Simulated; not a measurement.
# EuAg4P8, r2SCAN: a self-consistent calculation at fixed positions

Program: an electronic-structure code (development build), plane waves with its own PAW datasets. The cell is a known structure type with other elements put in, at an estimated volume. It was generated, and needn't be a real material.

## Input

Lengths are in Å, energies in eV and positions fractional. Keys for the starting density, mixing and convergence are left out.

```yaml
crystal:
  lattice:
    - [0.0, 0.0, 5.270269]
    - [4.488923, -4.488923, 2.635134]
    - [4.488923, 4.488923, -2.635134]
  atoms:
    - { symbol: Eu, position: [0.0, 0.0, 0.0] }
    - { symbol: Ag, position: [0.5, 0.0, 0.5] }
    - { symbol: Ag, position: [0.5, 0.5, 0.0] }
    - { symbol: Ag, position: [0.0, 0.0, 0.5] }
    - { symbol: Ag, position: [0.0, 0.5, 0.0] }
    - { symbol: P, position: [0.0, 0.34717, 0.34717] }
    - { symbol: P, position: [0.34717, 0.65283, 0.34717] }
    - { symbol: P, position: [0.0, 0.65283, 0.65283] }
    - { symbol: P, position: [0.65283, 0.34717, 0.65283] }
    - { symbol: P, position: [0.5, 0.78803, 0.78803] }
    - { symbol: P, position: [0.28803, 0.21197, 0.78803] }
    - { symbol: P, position: [0.5, 0.21197, 0.21197] }
    - { symbol: P, position: [0.71197, 0.78803, 0.21197] }
kpoints:
  mp_grid: { grid: [4, 3, 3], shift: [0.0, 0.5, 0.5] }
magnetization:
  spin_polarized: false
scf:
  occupations: { method: fermi_dirac, width: 0.0103 }
  lower_state_search: standard
hamiltonian:
  pseudopotentials: { kind: paw }
  xc: r2scan
total_charge: 2
basis:
  ecutwfc: 500
```

## Result

- Free energy: -45282.0890 eV per cell, -3483.2376 eV per atom (its zero depends on the PAW datasets)
- Energy extrapolated to zero smearing: -45282.0871 eV per cell
- Valence electrons: 131
- k-points at the start of the run: 19 (the crystal's symmetry wasn't imposed)
- Spin: not polarised

Electrons near each atom are the smooth valence density's integral over a sphere (radii in Å: Eu 1.40, Ag 1.40, P 1.39). The spheres may overlap, only waves up to 11 Å⁻¹ are summed, and the values aren't ionic charges.

| Atom | Electrons |
|---|---|
| Eu 1 | 14.59 |
| Ag 2 | 18.28 |
| Ag 3 | 18.28 |
| Ag 4 | 18.27 |
| Ag 5 | 18.28 |
| P 6 | 4.11 |
| P 7 | 4.11 |
| P 8 | 4.11 |
| P 9 | 4.11 |
| P 10 | 4.34 |
| P 11 | 4.34 |
| P 12 | 4.34 |
| P 13 | 4.34 |

Long-wave Fourier components of the smooth valence density, as its integral over the cell times exp(-iG·r), in electrons:

| h k l | d, Å | Re | Im |
|---|---|---|---|
| 0 0 1 | 6.348 | 9.19 | 0.00 |
| 0 1 0 | 6.348 | 9.18 | 0.00 |
| 1 0 0 | 4.545 | 7.57 | 0.00 |
| 1 0 -1 | 4.545 | 7.57 | 0.00 |
| 1 1 0 | 4.545 | 7.57 | 0.00 |
| 1 1 -1 | 4.545 | 7.57 | 0.00 |
| 0 1 -1 | 4.489 | -44.9 | 0.00 |
| 0 1 1 | 4.489 | -44.9 | 0.00 |
| 1 0 1 | 3.194 | 9.04 | 0.00 |
| 1 -1 0 | 3.194 | 9.04 | 0.00 |
| 1 1 1 | 3.194 | 9.04 | 0.00 |
| 1 -1 -1 | 3.194 | 9.04 | 0.00 |
| 1 0 -2 | 3.194 | 9.04 | 0.00 |
| 1 2 0 | 3.194 | 9.04 | 0.00 |

This state isn't known to be the ground state.
